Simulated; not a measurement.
# MoO2, PBE: a self-consistent calculation at fixed positions

Program: an electronic-structure code (development build), plane waves with its own PAW datasets. The system is an isolated atom, molecule or cluster in a periodic box.

## Input

Lengths are in Å, energies in eV and positions fractional. Keys for the starting density, mixing and convergence are left out.

```yaml
crystal:
  lattice:
    - [7.961237, 0.0, 0.0]
    - [0.0, 9.263091, 0.0]
    - [0.0, 0.0, 10.061271]
  atoms:
    - { symbol: Mo, position: [0.48243829, 0.585364586, 0.550412614] }
    - { symbol: O, position: [0.498273749, 0.561751953, 0.381741606] }
    - { symbol: O, position: [0.51756171, 0.414635414, 0.618258394] }
kpoints:
  mp_grid: { grid: [1, 1, 1], shift: [0.0, 0.0, 0.0] }
magnetization:
  spin_polarized: false
scf:
  occupations: { method: fermi_dirac }
  lower_state_search: "off"
hamiltonian:
  pseudopotentials: { kind: paw }
  xc: pbe
basis:
  ecutwfc: 420
```

## Result

- Free energy: -6086.2556 eV per cell, -2028.7519 eV per atom (its zero depends on the PAW datasets)
- Energy extrapolated to zero smearing: -6086.1554 eV per cell
- Valence electrons: 26
- k-points at the start of the run: 1
- Spin: not polarised

Electrons near each atom are the smooth valence density's integral over a sphere (radii in Å: Mo 1.40, O 0.95). The spheres may overlap, only waves up to 11 Å⁻¹ are summed, and the values aren't ionic charges.

| Atom | Electrons |
|---|---|
| Mo 1 | 13.47 |
| O 2 | 5.63 |
| O 3 | 5.59 |

Long-wave Fourier components of the smooth valence density, as its integral over the cell times exp(-iG·r), in electrons:

| h k l | d, Å | Re | Im |
|---|---|---|---|
| 0 0 1 | 10.061 | -21.0 | 3.89 |
| 0 1 0 | 9.263 | -21.6 | 5.49 |
| 1 0 0 | 7.961 | -23.9 | -0.69 |
| 0 1 1 | 6.815 | 19.2 | -8.03 |
| 0 1 -1 | 6.815 | 15.7 | -2.21 |
| 1 0 1 | 6.243 | 19.2 | -2.71 |
| 1 0 -1 | 6.243 | 19.4 | 4.21 |
| 1 1 0 | 6.038 | 20.9 | -4.30 |
| 1 -1 0 | 6.038 | 19.1 | 5.51 |
| 1 1 1 | 5.177 | -18.5 | 6.89 |
| 1 1 -1 | 5.177 | -15.2 | 1.02 |
| 1 -1 1 | 5.177 | -13.5 | -3.00 |
| 1 -1 -1 | 5.177 | -17.1 | -7.50 |
| 0 0 2 | 5.031 | 9.66 | -6.33 |

This state isn't known to be the ground state.
